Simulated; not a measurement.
# Cl6Y2, PBE: a self-consistent calculation at fixed positions

Program: an electronic-structure code (development build), plane waves with its own PAW datasets. The cell is strained, with displaced atoms. It was generated, and needn't be a real material.

## Input

Lengths are in Å, energies in eV and positions fractional. Keys for the starting density, mixing and convergence are left out.

```yaml
crystal:
  lattice:
    - [3.471468, 5.92297, 0.045216]
    - [3.408036, -5.886207, 0.088317]
    - [2.178367, 0.033963, -5.914023]
  atoms:
    - { symbol: Cl, position: [0.211756, 0.210516, 0.753494] }
    - { symbol: Cl, position: [0.797154, 0.798365, 0.243889] }
    - { symbol: "Y", position: [0.171075, 0.835187, 0.008115] }
    - { symbol: "Y", position: [0.842435, 0.177598, 0.00042] }
    - { symbol: Cl, position: [0.406975, 0.046943, 0.250113] }
    - { symbol: Cl, position: [0.934667, 0.581747, 0.7595] }
    - { symbol: Cl, position: [0.594045, 0.946078, 0.763998] }
    - { symbol: Cl, position: [0.041638, 0.415142, 0.235694] }
kpoints:
  mp_grid: { grid: [3, 3, 3], shift: [0.0, 0.0, 0.5] }
magnetization:
  spin_polarized: false
scf:
  occupations: { method: methfessel_paxton, width: 0.0119 }
  lower_state_search: "off"
hamiltonian:
  pseudopotentials: { kind: paw }
  xc: pbe
basis:
  ecutwfc: 420
```

## Result

- Free energy: -14192.4650 eV per cell, -1774.0581 eV per atom (its zero depends on the PAW datasets)
- Energy extrapolated to zero smearing: -14192.4650 eV per cell
- Valence electrons: 64
- k-points at the start of the run: 14
- Spin: not polarised

Electrons near each atom are the smooth valence density's integral over a sphere (radii in Å: Cl 1.28, Y 1.40). The spheres may overlap, only waves up to 11 Å⁻¹ are summed, and the values aren't ionic charges.

| Atom | Electrons |
|---|---|
| Cl 1 | 6.25 |
| Cl 2 | 6.26 |
| Y 3 | 8.87 |
| Y 4 | 8.92 |
| Cl 5 | 6.27 |
| Cl 6 | 6.26 |
| Cl 7 | 6.27 |
| Cl 8 | 6.32 |

Long-wave Fourier components of the smooth valence density, as its integral over the cell times exp(-iG·r), in electrons:

| h k l | d, Å | Re | Im |
|---|---|---|---|
| 0 0 1 | 5.955 | 18.9 | -0.42 |
| 1 -1 0 | 5.904 | -11.8 | -0.31 |
| 1 0 0 | 5.714 | 12.9 | 0.43 |
| 0 1 0 | 5.677 | 12.1 | -0.26 |
| 1 0 1 | 4.897 | 8.95 | -0.65 |
| 0 1 1 | 4.849 | 9.12 | -0.84 |
| 1 -1 1 | 4.209 | -8.20 | 1.33 |
| 1 -1 -1 | 4.177 | -7.07 | -0.40 |
| 0 1 -1 | 3.629 | 4.25 | 0.42 |
| 1 0 -1 | 3.628 | 6.44 | 0.62 |
| 2 -1 0 | 3.378 | -11.9 | 0.02 |
| 1 -2 0 | 3.356 | -10.6 | -0.16 |
| 1 1 1 | 3.352 | 10.8 | -1.64 |
| 1 1 0 | 3.251 | -10.6 | -1.37 |

This state isn't known to be the ground state.
